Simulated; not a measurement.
# S4Ge4, PBE: a self-consistent calculation at fixed positions

Program: an electronic-structure code (development build), plane waves with its own PAW datasets. The cell matches entry 8104282 of the Crystallography Open Database, at 0.995 times its volume per atom.

## Input

Lengths are in Å, energies in eV and positions fractional. Keys for the starting density, mixing and convergence are left out.

```yaml
crystal:
  lattice:
    - [10.46246542, 0.0, 0.0]
    - [0.0, 3.63955242, 0.0]
    - [0.0, 0.0, 4.29139766]
  atoms:
    - { symbol: S, position: [0.8495, 0.25, 0.5023] }
    - { symbol: S, position: [0.6505, 0.75, 0.0023] }
    - { symbol: S, position: [0.3495, 0.25, 0.9977] }
    - { symbol: S, position: [0.1505, 0.75, 0.4977] }
    - { symbol: Ge, position: [0.1221, 0.25, 0.1277] }
    - { symbol: Ge, position: [0.3779, 0.75, 0.6277] }
    - { symbol: Ge, position: [0.6221, 0.25, 0.3723] }
    - { symbol: Ge, position: [0.8779, 0.75, 0.8723] }
kpoints:
  mp_grid: { grid: [2, 5, 4], shift: [0.0, 0.5, 0.5] }
magnetization:
  spin_polarized: false
scf:
  occupations: { method: fermi_dirac }
  lower_state_search: "off"
hamiltonian:
  pseudopotentials: { kind: paw }
  xc: pbe
basis:
  ecutwfc: 420
```

## Result

- Free energy: -20790.2208 eV per cell, -2598.7776 eV per atom (its zero depends on the PAW datasets)
- Energy extrapolated to zero smearing: -20790.2205 eV per cell
- Valence electrons: 80
- k-points at the start of the run: 12
- Spin: not polarised

Electrons near each atom are the smooth valence density's integral over a sphere (radii in Å: S 1.32, Ge 1.40). The spheres may overlap, only waves up to 11 Å⁻¹ are summed, and the values aren't ionic charges.

| Atom | Electrons |
|---|---|
| S 1 | 5.36 |
| S 2 | 5.36 |
| S 3 | 5.36 |
| S 4 | 5.36 |
| Ge 5 | 12.74 |
| Ge 6 | 12.74 |
| Ge 7 | 12.74 |
| Ge 8 | 12.74 |

Long-wave Fourier components of the smooth valence density, as its integral over the cell times exp(-iG·r), in electrons:

| h k l | d, Å | Re | Im |
|---|---|---|---|
| 2 0 0 | 5.231 | -3.87 | 0.00 |
| 1 0 1 | 3.970 | 13.3 | 0.00 |
| 1 0 -1 | 3.970 | 13.3 | 0.00 |
| 2 0 1 | 3.318 | -29.1 | 0.00 |
| 2 0 -1 | 3.318 | 29.1 | 0.00 |
| 2 1 0 | 2.988 | -28.4 | 0.00 |
| 2 -1 0 | 2.988 | 28.4 | 0.00 |
| 0 1 1 | 2.776 | -26.1 | 0.00 |
| 0 1 -1 | 2.776 | 26.1 | 0.00 |
| 3 0 1 | 2.707 | -8.38 | 0.00 |
| 3 0 -1 | 2.707 | -8.38 | 0.00 |
| 1 1 1 | 2.683 | -24.3 | 0.00 |
| 1 1 -1 | 2.683 | -24.3 | 0.00 |
| 1 -1 1 | 2.683 | 24.3 | 0.00 |

This state isn't known to be the ground state.
